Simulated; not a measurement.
# Zr2SPdBi2, r2SCAN: a self-consistent calculation at fixed positions

Program: an electronic-structure code (development build), plane waves with its own PAW datasets. The cell is a crystal's, with a point defect. It was generated, and needn't be a real material.

## Input

Lengths are in Å, energies in eV and positions fractional. Keys for the starting density, mixing and convergence are left out.

```yaml
crystal:
  lattice:
    - [3.820992, 0.01367, 0.012037]
    - [0.01367, 3.855022, 0.009062]
    - [0.027357, 0.020596, 8.687479]
  atoms:
    - { symbol: Zr, position: [0.97898, 0.010069, 0.000169] }
    - { symbol: Zr, position: [0.501275, 0.52185, 0.999326] }
    - { symbol: S, position: [0.002959, 0.507719, 0.62601] }
    - { symbol: Pd, position: [0.493883, 0.01255, 0.380923] }
    - { symbol: Bi, position: [0.989953, 0.499866, 0.257961] }
    - { symbol: Bi, position: [0.48448, 0.003038, 0.735707] }
kpoints:
  mp_grid: { grid: [5, 5, 2], shift: [0.0, 0.0, 0.5] }
magnetization:
  spin_polarized: false
scf:
  occupations: { method: fermi_dirac, width: 0.0213 }
  lower_state_search: "off"
hamiltonian:
  pseudopotentials: { kind: paw }
  xc: r2scan
basis:
  ecutwfc: 500
```

## Result

- Free energy: -41100.6636 eV per cell, -6850.1106 eV per atom (its zero depends on the PAW datasets)
- Energy extrapolated to zero smearing: -41100.6605 eV per cell
- Valence electrons: 78
- k-points at the start of the run: 25
- Spin: not polarised

Electrons near each atom are the smooth valence density's integral over a sphere (radii in Å: Zr 1.40, S 1.32, Pd 1.40, Bi 1.40). The spheres may overlap, only waves up to 11 Å⁻¹ are summed, and the values aren't ionic charges.

| Atom | Electrons |
|---|---|
| Zr 1 | 10.55 |
| Zr 2 | 10.55 |
| S 3 | 5.15 |
| Pd 4 | 17.12 |
| Bi 5 | 13.03 |
| Bi 6 | 12.97 |

Long-wave Fourier components of the smooth valence density, as its integral over the cell times exp(-iG·r), in electrons:

| h k l | d, Å | Re | Im |
|---|---|---|---|
| 0 0 1 | 8.687 | 3.57 | -7.75 |
| 0 0 2 | 4.344 | -3.33 | 9.58 |
| 0 1 0 | 3.855 | 10.1 | -0.54 |
| 1 0 0 | 3.821 | -10.1 | 0.14 |
| 0 1 1 | 3.530 | -8.20 | 8.32 |
| 0 1 -1 | 3.518 | -6.85 | -5.91 |
| 1 0 1 | 3.506 | 8.69 | -5.63 |
| 1 0 -1 | 3.490 | 6.34 | 8.45 |
| 0 0 3 | 2.896 | 23.8 | -6.90 |
| 0 1 2 | 2.890 | 1.95 | 12.1 |
| 1 0 2 | 2.878 | -0.80 | -10.7 |
| 0 1 -2 | 2.877 | 0.04 | -11.0 |
| 1 0 -2 | 2.860 | -1.24 | 12.6 |
| 1 1 0 | 2.723 | -16.7 | -0.81 |

This state isn't known to be the ground state.
